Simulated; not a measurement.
# Si2Er2, PBE0: a self-consistent calculation at fixed positions

Program: an electronic-structure code (development build), plane waves with its own PAW datasets. The cell matches entry 1528129 of the Crystallography Open Database, at 0.991 times its volume per atom.

## Input

Lengths are in Å, energies in eV and positions fractional. Keys for the starting density, mixing and convergence are left out.

```yaml
crystal:
  lattice:
    - [4.182527, 0.0, 0.0]
    - [2.091264, -5.161109, 0.0]
    - [0.0, 0.0, -3.767764]
  atoms:
    - { symbol: Si, position: [0.413, 0.174, 0.75] }
    - { symbol: Si, position: [0.587, 0.826, 0.25] }
    - { symbol: Er, position: [0.142, 0.716, 0.75], spin: 3.0 }
    - { symbol: Er, position: [0.858, 0.284, 0.25], spin: 3.0 }
kpoints:
  mp_grid: { grid: [3, 2, 3], shift: [0, 0, 0] }
magnetization:
  spin_polarized: true
scf:
  occupations: { method: fermi_dirac }
hamiltonian:
  pseudopotentials: { kind: paw }
  xc: pbe0
basis:
  ecutwfc: 420
```

## Result

The hybrid ran on the mesh above. Its free energy and density were then corrected to a 5×4×5 mesh, by adding the change that a PBE run showed between the two meshes.

- Free energy: -25446.9464 eV per cell, -6361.7366 eV per atom (its zero depends on the PAW datasets)
- Valence electrons: 52
- Spin: collinear
- Total spin moment of the cell: about 6.1 μB

Electrons near each atom are the smooth valence density's integral over a sphere (radii in Å: Si 1.40, Er 1.40). The spheres may overlap, only waves up to 11 Å⁻¹ are summed, and the values aren't ionic charges. The spin moments are the program's own, from other spheres that don't overlap.

| Atom | Electrons | Spin moment, μB |
|---|---|---|
| Si 1 | 3.47 | -0.02 |
| Si 2 | 3.47 | -0.02 |
| Er 3 | 19.90 | 3.03 |
| Er 4 | 19.90 | 3.03 |

Long-wave Fourier components of the smooth valence density, as its integral over the cell times exp(-iG·r), in electrons:

| h k l | d, Å | Re | Im |
|---|---|---|---|
| 0 1 0 | 5.161 | -5.48 | 0.00 |
| 1 0 0 | 3.876 | 17.6 | 0.00 |
| 1 1 0 | 3.876 | 17.6 | 0.00 |
| 0 1 1 | 3.043 | -26.2 | 0.00 |
| 0 1 -1 | 3.043 | 26.2 | 0.00 |
| 1 0 1 | 2.702 | 21.4 | 0.00 |
| 1 0 -1 | 2.702 | -21.5 | 0.00 |
| 1 1 1 | 2.702 | -21.5 | 0.00 |
| 1 1 -1 | 2.702 | 21.5 | 0.00 |
| 1 2 0 | 2.657 | -23.3 | 0.00 |
| 1 -1 0 | 2.657 | -23.3 | 0.00 |
| 0 2 0 | 2.581 | -24.2 | 0.00 |
| 1 2 1 | 2.171 | -10.2 | 0.00 |
| 1 2 -1 | 2.171 | 10.2 | 0.00 |

This state isn't known to be the ground state. A hybrid can settle in a wrong state on a partly filled d or f shell, so these values are doubtful.
